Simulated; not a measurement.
# Cu2V4O8, PBE +U: a self-consistent calculation at fixed positions

Program: an electronic-structure code (development build), plane waves with its own PAW datasets. The cell is a known structure type with other elements put in, at an estimated volume. It was generated, and needn't be a real material.

## Input

Lengths are in Å, energies in eV and positions fractional. Keys for the starting density, mixing and convergence are left out.

```yaml
crystal:
  lattice:
    - [0.0, 4.22148601, 4.22148601]
    - [4.22148601, 0.0, 4.22148601]
    - [4.22148601, 4.22148601, 0.0]
  atoms:
    - { symbol: Cu, position: [0.125, 0.125, 0.125], spin: 1.0 }
    - { symbol: Cu, position: [0.875, 0.875, 0.875], spin: 1.0 }
    - { symbol: V, position: [0.5, 0.5, 0.5], spin: -2.0 }
    - { symbol: V, position: [0.0, 0.5, 0.5], spin: -2.0 }
    - { symbol: V, position: [0.5, 0.5, 0.0], spin: -2.0 }
    - { symbol: V, position: [0.5, 0.0, 0.5], spin: -2.0 }
    - { symbol: O, position: [0.2676, 0.2676, 0.2676], spin: 0.0 }
    - { symbol: O, position: [0.3028, 0.7324, 0.7324], spin: 0.0 }
    - { symbol: O, position: [0.2676, 0.2676, 0.6972], spin: 0.0 }
    - { symbol: O, position: [0.7324, 0.3028, 0.7324], spin: 0.0 }
    - { symbol: O, position: [0.6972, 0.2676, 0.2676], spin: 0.0 }
    - { symbol: O, position: [0.7324, 0.7324, 0.7324], spin: 0.0 }
    - { symbol: O, position: [0.2676, 0.6972, 0.2676], spin: 0.0 }
    - { symbol: O, position: [0.7324, 0.7324, 0.3028], spin: 0.0 }
kpoints:
  mp_grid: { grid: [4, 4, 4], shift: [0.0, 0.0, 0.0] }
magnetization:
  spin_polarized: true
scf:
  occupations: { method: fermi_dirac }
hamiltonian:
  pseudopotentials: { kind: paw }
  xc: pbe
  hubbard:
    projectors: all-electron-ortho-atomic
    sites: [{ species: Cu, l: d, u_eff: 3.07 }]
basis:
  ecutwfc: 420
```

## Result

- Free energy: -29444.8448 eV per cell, -2103.2032 eV per atom (its zero depends on the PAW datasets)
- Energy extrapolated to zero smearing: -29444.6660 eV per cell
- Valence electrons: 138
- k-points at the start of the run: 8
- Spin: collinear
- Total spin moment of the cell: about -5.9 μB

Electrons near each atom are the smooth valence density's integral over a sphere (radii in Å: Cu 1.40, V 1.40, O 0.95). The spheres may overlap, only waves up to 11 Å⁻¹ are summed, and the values aren't ionic charges. The spin moments are the program's own, from other spheres that don't overlap.

| Atom | Electrons | Spin moment, μB |
|---|---|---|
| Cu 1 | 18.55 | 0.06 |
| Cu 2 | 18.55 | 0.06 |
| V 3 | 13.07 | -1.19 |
| V 4 | 13.07 | -1.19 |
| V 5 | 13.07 | -1.19 |
| V 6 | 13.07 | -1.19 |
| O 7 | 5.75 | 0.02 |
| O 8 | 5.75 | 0.02 |
| O 9 | 5.75 | 0.02 |
| O 10 | 5.75 | 0.02 |
| O 11 | 5.75 | 0.02 |
| O 12 | 5.75 | 0.02 |
| O 13 | 5.75 | 0.02 |
| O 14 | 5.75 | 0.02 |

Long-wave Fourier components of the smooth valence density, as its integral over the cell times exp(-iG·r), in electrons:

| h k l | d, Å | Re | Im |
|---|---|---|---|
| 0 0 1 | 4.875 | -4.26 | 0.00 |
| 0 1 0 | 4.875 | -4.26 | 0.00 |
| 1 0 0 | 4.875 | -4.26 | 0.00 |
| 1 1 1 | 4.875 | 4.26 | 0.00 |
| 0 1 -1 | 2.985 | 30.9 | 0.00 |
| 1 0 -1 | 2.985 | 30.9 | 0.00 |
| 1 1 2 | 2.985 | -30.9 | 0.00 |
| 1 2 1 | 2.985 | -30.9 | 0.00 |
| 1 -1 0 | 2.985 | 30.9 | 0.00 |
| 2 1 1 | 2.985 | -30.9 | 0.00 |
| 1 1 -1 | 2.546 | 31.7 | 0.00 |
| 1 2 0 | 2.546 | -31.7 | 0.00 |
| 2 1 0 | 2.546 | -31.7 | 0.00 |
| 2 2 1 | 2.546 | -31.7 | 0.00 |

This state isn't known to be the ground state.
